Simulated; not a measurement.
# O2S2La2Cu2, a composed functional: a self-consistent calculation at fixed positions

Program: an electronic-structure code (development build), plane waves with its own PAW datasets. The cell is a slab in vacuum. It was generated, and needn't be a real material.

## Input

Lengths are in Å, energies in eV and positions fractional. Keys for the starting density, mixing and convergence are left out.

```yaml
crystal:
  lattice:
    - [3.909545, 0.0, 0.0]
    - [0.356543, 3.97542, 0.0]
    - [0.0, 0.0, 19.609223]
  atoms:
    - { symbol: O, position: [0.113618, 0.806054, 0.425994] }
    - { symbol: O, position: [0.641194, 0.360798, 0.420809] }
    - { symbol: S, position: [0.170158, 0.314903, 0.261691] }
    - { symbol: S, position: [0.715029, 0.790202, 0.114878] }
    - { symbol: La, position: [0.24818, 0.26516, 0.033765] }
    - { symbol: La, position: [0.605414, 0.827389, 0.350882] }
    - { symbol: Cu, position: [0.239069, 0.834495, 0.209512] }
    - { symbol: Cu, position: [0.691329, 0.295073, 0.197047] }
kpoints:
  mp_grid: { grid: [5, 5, 1], shift: [0.0, 0.0, 0.0] }
magnetization:
  spin_polarized: false
scf:
  occupations: { method: fermi_dirac }
  lower_state_search: "off"
hamiltonian:
  pseudopotentials: { kind: paw }
  xc: { exchange: r2scan, correlation: pbesol }
basis:
  ecutwfc: 500
```

## Result

- Free energy: -28779.5257 eV per cell, -3597.4407 eV per atom (its zero depends on the PAW datasets)
- Energy extrapolated to zero smearing: -28779.4272 eV per cell
- Valence electrons: 84
- k-points at the start of the run: 13
- Spin: not polarised

Electrons near each atom are the smooth valence density's integral over a sphere (radii in Å: O 0.95, S 1.32, La 1.40, Cu 1.40). The spheres may overlap, only waves up to 11 Å⁻¹ are summed, and the values aren't ionic charges.

| Atom | Electrons |
|---|---|
| O 1 | 5.37 |
| O 2 | 5.41 |
| S 3 | 5.61 |
| S 4 | 5.36 |
| La 5 | 8.11 |
| La 6 | 8.24 |
| Cu 7 | 18.69 |
| Cu 8 | 18.61 |

Long-wave Fourier components of the smooth valence density, as its integral over the cell times exp(-iG·r), in electrons:

| h k l | d, Å | Re | Im |
|---|---|---|---|
| 0 0 1 | 19.609 | 8.21 | -62.1 |
| 0 0 2 | 9.805 | -22.6 | -10.3 |
| 0 0 3 | 6.536 | -15.8 | 4.01 |
| 0 0 4 | 4.902 | 8.07 | 29.2 |
| 0 1 0 | 3.975 | 3.81 | -0.97 |
| 0 0 5 | 3.922 | 37.1 | -11.2 |
| 0 1 1 | 3.896 | 1.57 | -11.9 |
| 0 1 -1 | 3.896 | -0.33 | -3.75 |
| 1 0 0 | 3.894 | -7.61 | -1.98 |
| 1 0 1 | 3.819 | -0.46 | 2.58 |
| 1 0 -1 | 3.819 | -0.08 | -10.6 |
| 0 1 2 | 3.684 | -10.1 | -2.75 |
| 0 1 -2 | 3.684 | 2.22 | -0.82 |
| 1 0 2 | 3.619 | 2.93 | 0.51 |

This state isn't known to be the ground state.
